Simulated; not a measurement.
# As2Mn2Be2, PBE: a self-consistent calculation at fixed positions

Program: an electronic-structure code (development build), plane waves with its own PAW datasets. The cell is a known structure type with other elements put in, then strained and with its atoms displaced. It was generated, and needn't be a real material.

## Input

Lengths are in Å, energies in eV and positions fractional. Keys for the starting density, mixing and convergence are left out.

```yaml
crystal:
  lattice:
    - [3.658504, 0.033757, 0.055788]
    - [0.033757, 3.497607, 0.036809]
    - [0.102243, 0.067462, 6.532555]
  atoms:
    - { symbol: As, position: [0.007884, 0.512737, 0.191118] }
    - { symbol: As, position: [0.503245, 0.99551, 0.810089] }
    - { symbol: Mn, position: [0.99538, 0.006092, 0.999202] }
    - { symbol: Mn, position: [0.521991, 0.503731, 0.00443] }
    - { symbol: Be, position: [0.004753, 0.487844, 0.638445] }
    - { symbol: Be, position: [0.487772, 0.983602, 0.350366] }
kpoints:
  mp_grid: { grid: [5, 5, 3], shift: [0.5, 0.0, 0.5] }
magnetization:
  spin_polarized: false
scf:
  occupations: { method: fermi_dirac }
  lower_state_search: "off"
hamiltonian:
  pseudopotentials: { kind: paw }
  xc: pbe
basis:
  ecutwfc: 420
```

## Result

- Free energy: -17690.8862 eV per cell, -2948.4810 eV per atom (its zero depends on the PAW datasets)
- Energy extrapolated to zero smearing: -17690.7888 eV per cell
- Valence electrons: 64
- k-points at the start of the run: 38
- Spin: not polarised

Electrons near each atom are the smooth valence density's integral over a sphere (radii in Å: As 1.40, Mn 1.40, Be 1.31). The spheres may overlap, only waves up to 11 Å⁻¹ are summed, and the values aren't ionic charges.

| Atom | Electrons |
|---|---|
| As 1 | 15.00 |
| As 2 | 14.94 |
| Mn 3 | 15.85 |
| Mn 4 | 15.84 |
| Be 5 | 1.26 |
| Be 6 | 1.30 |

Long-wave Fourier components of the smooth valence density, as its integral over the cell times exp(-iG·r), in electrons:

| h k l | d, Å | Re | Im |
|---|---|---|---|
| 0 0 1 | 6.529 | 35.7 | -0.42 |
| 1 0 0 | 3.657 | 0.09 | 1.53 |
| 0 1 0 | 3.497 | 0.03 | 1.05 |
| 0 0 2 | 3.265 | 6.33 | -0.40 |
| 1 0 1 | 3.233 | -0.68 | -16.6 |
| 1 0 -1 | 3.150 | 0.66 | 19.9 |
| 0 1 1 | 3.109 | 0.70 | 19.0 |
| 0 1 -1 | 3.057 | -0.47 | -18.3 |
| 1 1 0 | 2.551 | 0.41 | -0.57 |
| 1 -1 0 | 2.504 | 0.43 | -0.25 |
| 1 0 2 | 2.473 | -0.28 | -9.88 |
| 0 1 2 | 2.411 | 0.33 | 11.6 |
| 1 1 1 | 2.406 | 12.7 | -1.37 |
| 1 0 -2 | 2.399 | 0.37 | 12.9 |

This state isn't known to be the ground state.
